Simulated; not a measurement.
# AlAu2Sc, PBE: a self-consistent calculation at fixed positions

Program: an electronic-structure code (development build), plane waves with its own PAW datasets. The cell is a known structure type with other elements put in, then strained and with its atoms displaced. It was generated, and needn't be a real material.

## Input

Lengths are in Å, energies in eV and positions fractional. Keys for the starting density, mixing and convergence are left out.

```yaml
crystal:
  lattice:
    - [-0.0578, 3.244283, 3.284285]
    - [3.197949, -0.071779, 3.298264]
    - [3.111334, 3.171647, 0.014836]
  atoms:
    - { symbol: Al, position: [0.118608, 0.931688, 0.010553] }
    - { symbol: Au, position: [0.257352, 0.29444, 0.200088] }
    - { symbol: Au, position: [0.705895, 0.751411, 0.73258] }
    - { symbol: Sc, position: [0.478618, 0.517164, 0.46945] }
kpoints:
  mp_grid: { grid: [5, 5, 5], shift: [0.0, 0.0, 0.5] }
magnetization:
  spin_polarized: false
scf:
  occupations: { method: fermi_dirac, width: 0.0197 }
  lower_state_search: "off"
hamiltonian:
  pseudopotentials: { kind: paw }
  xc: pbe
basis:
  ecutwfc: 420
```

## Result

- Free energy: -28973.2748 eV per cell, -7243.3187 eV per atom (its zero depends on the PAW datasets)
- Energy extrapolated to zero smearing: -28973.2738 eV per cell
- Valence electrons: 52
- k-points at the start of the run: 63
- Spin: not polarised

Electrons near each atom are the smooth valence density's integral over a sphere (radii in Å: Al 1.40, Au 1.40, Sc 1.40). The spheres may overlap, only waves up to 11 Å⁻¹ are summed, and the values aren't ionic charges.

| Atom | Electrons |
|---|---|
| Al 1 | 2.58 |
| Au 2 | 18.09 |
| Au 3 | 18.14 |
| Sc 4 | 9.83 |

Long-wave Fourier components of the smooth valence density, as the integral over the cell of the density times exp(-iG·r), in electrons:

| h k l | d, Å | Re | Im |
|---|---|---|---|
| 0 1 0 | 3.804 | -10.3 | 1.83 |
| 1 0 0 | 3.782 | -11.2 | -2.29 |
| 1 1 1 | 3.691 | -1.11 | -1.04 |
| 0 0 1 | 3.668 | -3.53 | -0.90 |
| 1 1 0 | 3.284 | -16.6 | 0.63 |
| 1 0 1 | 3.241 | -16.8 | -6.41 |
| 0 1 1 | 3.181 | -17.3 | -0.83 |
| 1 -1 0 | 2.323 | 21.7 | 5.74 |
| 2 1 1 | 2.308 | 20.1 | 6.49 |
| 0 1 -1 | 2.306 | 20.4 | -7.31 |
| 1 2 1 | 2.295 | 21.2 | 1.16 |
| 1 0 -1 | 2.275 | 21.1 | -1.82 |
| 1 1 2 | 2.221 | 19.3 | 8.15 |
| 1 2 0 | 1.985 | 1.60 | -0.69 |

This state isn't known to be the ground state.
